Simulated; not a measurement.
# GaLa3, a composed functional with spin-orbit coupling: a self-consistent calculation at fixed positions

Program: an electronic-structure code (development build), plane waves with its own PAW datasets. The cell is a known structure type with other elements put in, at an estimated volume. It was generated, and needn't be a real material.

## Input

Lengths are in Å, energies in eV and positions fractional. Keys for the starting density, mixing and convergence are left out.

```yaml
crystal:
  lattice:
    - [4.831735, 0.0, 0.0]
    - [0.0, 4.831735, 0.0]
    - [0.0, 0.0, 4.894442]
  atoms:
    - { symbol: Ga, position: [0.0, 0.0, 0.0] }
    - { symbol: La, position: [0.0, 0.5, 0.5] }
    - { symbol: La, position: [0.5, 0.0, 0.5] }
    - { symbol: La, position: [0.5, 0.5, 0.0] }
kpoints:
  mp_grid: { grid: [2, 2, 2], shift: [0, 0, 0] }
magnetization:
  noncollinear: true
  spin_orbit: true
scf:
  occupations: { method: fermi_dirac }
hamiltonian:
  pseudopotentials: { kind: paw_fr }
  xc:
    exchange: pbe
    correlation: pbe
    exx: { coeff: 0.498, omega: 0.268 }
basis:
  ecutwfc: 420
```

## Result

The hybrid ran on the mesh above. Its free energy and density were then corrected to a 4×4×4 mesh, by adding the change that a PBE run showed between the two meshes.

- Free energy: -22535.8942 eV per cell, -5633.9736 eV per atom (its zero depends on the PAW datasets)
- Valence electrons: 46
- k-points at the start of the run: 6
- Spin: spinor wavefunctions, with every site's spin moment under 0.01 μB

Electrons near each atom are the smooth valence density's integral over a sphere (radii in Å: Ga 1.40, La 1.40). The spheres may overlap, only waves up to 11 Å⁻¹ are summed, and the values aren't ionic charges.

| Atom | Electrons |
|---|---|
| Ga 1 | 11.89 |
| La 2 | 8.30 |
| La 3 | 8.30 |
| La 4 | 8.29 |

Long-wave Fourier components of the smooth valence density, as its integral over the cell times exp(-iG·r), in electrons:

| h k l | d, Å | Re | Im |
|---|---|---|---|
| 0 0 1 | 4.894 | 4.04 | 0.00 |
| 0 1 0 | 4.832 | 4.07 | 0.00 |
| 1 0 0 | 4.832 | 4.07 | 0.00 |
| 0 1 1 | 3.438 | 4.94 | 0.00 |
| 0 1 -1 | 3.438 | 4.94 | 0.00 |
| 1 0 1 | 3.438 | 4.94 | 0.00 |
| 1 0 -1 | 3.438 | 4.94 | 0.00 |
| 1 1 0 | 3.417 | 4.95 | 0.00 |
| 1 -1 0 | 3.417 | 4.95 | 0.00 |
| 1 1 1 | 2.801 | 19.0 | 0.00 |
| 1 1 -1 | 2.801 | 19.0 | 0.00 |
| 1 -1 1 | 2.801 | 19.0 | 0.00 |
| 1 -1 -1 | 2.801 | 19.0 | 0.00 |
| 0 0 2 | 2.447 | 15.7 | 0.00 |

This state isn't known to be the ground state.
